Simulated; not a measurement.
# Li3Sn3TiSi2, r2SCAN: a self-consistent calculation at fixed positions

Program: an electronic-structure code (development build), plane waves with its own PAW datasets. The cell is a stack of two films. It was generated, and needn't be a real material.

## Input

Lengths are in Å, energies in eV and positions fractional. Keys for the starting density, mixing and convergence are left out.

```yaml
crystal:
  lattice:
    - [3.28394, 0.02154, -0.040415]
    - [0.098351, -4.274519, -0.001423]
    - [-0.167274, -0.000424, 13.635229]
  atoms:
    - { symbol: Li, position: [0.715102, 0.912983, 0.1289] }
    - { symbol: Li, position: [0.701436, 0.300114, 0.333793] }
    - { symbol: Sn, position: [0.264659, 0.768595, 0.336878] }
    - { symbol: Sn, position: [0.246046, 0.424509, 0.112188] }
    - { symbol: Li, position: [0.741009, 0.88504, 0.579234] }
    - { symbol: Sn, position: [0.279022, 0.392305, 0.576543] }
    - { symbol: Ti, position: [0.700606, 0.970132, 0.935474] }
    - { symbol: Si, position: [0.229403, 0.534582, 0.825803] }
    - { symbol: Si, position: [0.692168, 0.036989, 0.752695] }
kpoints:
  mp_grid: { grid: [6, 4, 2], shift: [0.5, 0.5, 0.0] }
magnetization:
  spin_polarized: true
scf:
  occupations: { method: fermi_dirac }
hamiltonian:
  pseudopotentials: { kind: paw }
  xc: r2scan
basis:
  ecutwfc: 500
```

## Result

- Free energy: -22511.7257 eV per cell, -2501.3029 eV per atom (its zero depends on the PAW datasets)
- Energy extrapolated to zero smearing: -22511.6489 eV per cell
- Valence electrons: 71
- k-points at the start of the run: 24
- Spin: collinear, with every site's spin moment under 0.01 μB

Electrons near each atom are the smooth valence density's integral over a sphere (radii in Å: Li 1.40, Sn 1.40, Ti 1.40, Si 1.40). The spheres may overlap, only waves up to 11 Å⁻¹ are summed, and the values aren't ionic charges.

| Atom | Electrons |
|---|---|
| Li 1 | 2.90 |
| Li 2 | 2.84 |
| Sn 3 | 12.21 |
| Sn 4 | 12.20 |
| Li 5 | 2.95 |
| Sn 6 | 12.17 |
| Ti 7 | 10.57 |
| Si 8 | 2.95 |
| Si 9 | 3.07 |

Long-wave Fourier components of the smooth valence density, as its integral over the cell times exp(-iG·r), in electrons:

| h k l | d, Å | Re | Im |
|---|---|---|---|
| 0 0 1 | 13.632 | 1.75 | -5.61 |
| 0 0 2 | 6.816 | 5.75 | -3.53 |
| 0 0 3 | 4.544 | 5.03 | 7.69 |
| 0 1 0 | 4.275 | -4.31 | 1.30 |
| 0 1 -1 | 4.079 | 0.56 | -5.76 |
| 0 1 1 | 4.079 | 13.1 | 4.05 |
| 0 1 -2 | 3.622 | 14.8 | -21.8 |
| 0 1 2 | 3.621 | -14.9 | 10.8 |
| 0 0 4 | 3.408 | -20.4 | -15.7 |
| 1 0 0 | 3.283 | -6.00 | -13.3 |
| 1 0 -1 | 3.210 | 10.0 | 10.8 |
| 1 0 1 | 3.174 | -9.97 | 9.41 |
| 0 1 -3 | 3.114 | 6.97 | 2.43 |
| 0 1 3 | 3.113 | 7.57 | 14.7 |

This state isn't known to be the ground state.
